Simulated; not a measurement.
# Cu2O4Cr2, PBE +U: a self-consistent calculation at fixed positions

Program: an electronic-structure code (development build), plane waves with its own PAW datasets. The cell matches entry 8104065 of the Crystallography Open Database, at 0.974 times its volume per atom.

## Input

Lengths are in Å, energies in eV and positions fractional. Keys for the starting density, mixing and convergence are left out.

```yaml
crystal:
  lattice:
    - [2.94746472, 0.0, 0.0]
    - [-1.47373236, 2.55257977, 0.0]
    - [0.0, 0.0, 11.29828442]
  atoms:
    - { symbol: Cu, position: [0.3333, 0.6667, 0.25] }
    - { symbol: Cu, position: [0.6666, 0.3333, 0.75] }
    - { symbol: O, position: [0.3333, 0.6667, 0.0881] }
    - { symbol: O, position: [0.6666, 0.3333, 0.5881] }
    - { symbol: O, position: [0.3333, 0.6667, 0.4119] }
    - { symbol: O, position: [0.6667, 0.3334, 0.9119] }
    - { symbol: Cr, position: [0.0, 0.0, 0.0] }
    - { symbol: Cr, position: [0.0, 0.0, 0.5] }
kpoints:
  mp_grid: { grid: [7, 7, 2], shift: [0.0, 0.0, 0.0] }
magnetization:
  spin_polarized: true
scf:
  occupations: { method: fermi_dirac, width: 0.0165 }
hamiltonian:
  pseudopotentials: { kind: paw }
  xc: pbe
  hubbard:
    projectors: all-electron-ortho-atomic
    sites:
      - { species: Cr, l: d, u_eff: 3.31 }
      - { species: Cu, l: d, u_eff: 2.85 }
basis:
  ecutwfc: 420
```

## Result

- Free energy: -22272.3632 eV per cell, -2784.0454 eV per atom (its zero depends on the PAW datasets)
- Energy extrapolated to zero smearing: -22272.3632 eV per cell
- Valence electrons: 90
- k-points at the start of the run: 50
- Spin: collinear
- Total spin moment of the cell: about 0.0 μB

Electrons near each atom are the smooth valence density's integral over a sphere (radii in Å: Cu 1.40, O 0.95, Cr 1.40). The spheres may overlap, only waves up to 11 Å⁻¹ are summed, and the values aren't ionic charges. The spin moments are the program's own, from other spheres that don't overlap.

| Atom | Electrons | Spin moment, μB |
|---|---|---|
| Cu 1 | 19.07 | 0.00 |
| Cu 2 | 19.07 | 0.00 |
| O 3 | 5.81 | 0.03 |
| O 4 | 5.81 | -0.03 |
| O 5 | 5.81 | -0.03 |
| O 6 | 5.81 | 0.03 |
| Cr 7 | 14.26 | -2.45 |
| Cr 8 | 14.25 | 2.45 |

Long-wave Fourier components of the smooth valence density, as its integral over the cell times exp(-iG·r), in electrons:

| h k l | d, Å | Re | Im |
|---|---|---|---|
| 0 0 2 | 5.649 | -0.61 | 0.00 |
| 0 0 4 | 2.825 | 36.0 | 0.00 |
| 0 1 0 | 2.553 | -4.75 | 0.00 |
| 1 0 0 | 2.553 | -4.76 | -0.01 |
| 1 -1 0 | 2.553 | -4.76 | -0.01 |
| 0 1 1 | 2.490 | 30.0 | 0.00 |
| 0 1 -1 | 2.490 | -30.0 | 0.00 |
| 1 0 1 | 2.490 | -29.9 | -0.01 |
| 1 0 -1 | 2.490 | 30.0 | 0.01 |
| 1 -1 1 | 2.490 | 30.0 | 0.01 |
| 1 -1 -1 | 2.490 | -30.0 | -0.01 |
| 0 1 2 | 2.326 | 24.8 | 0.00 |
| 0 1 -2 | 2.326 | 24.8 | 0.00 |
| 1 0 2 | 2.326 | 24.8 | 0.01 |

This state isn't known to be the ground state.
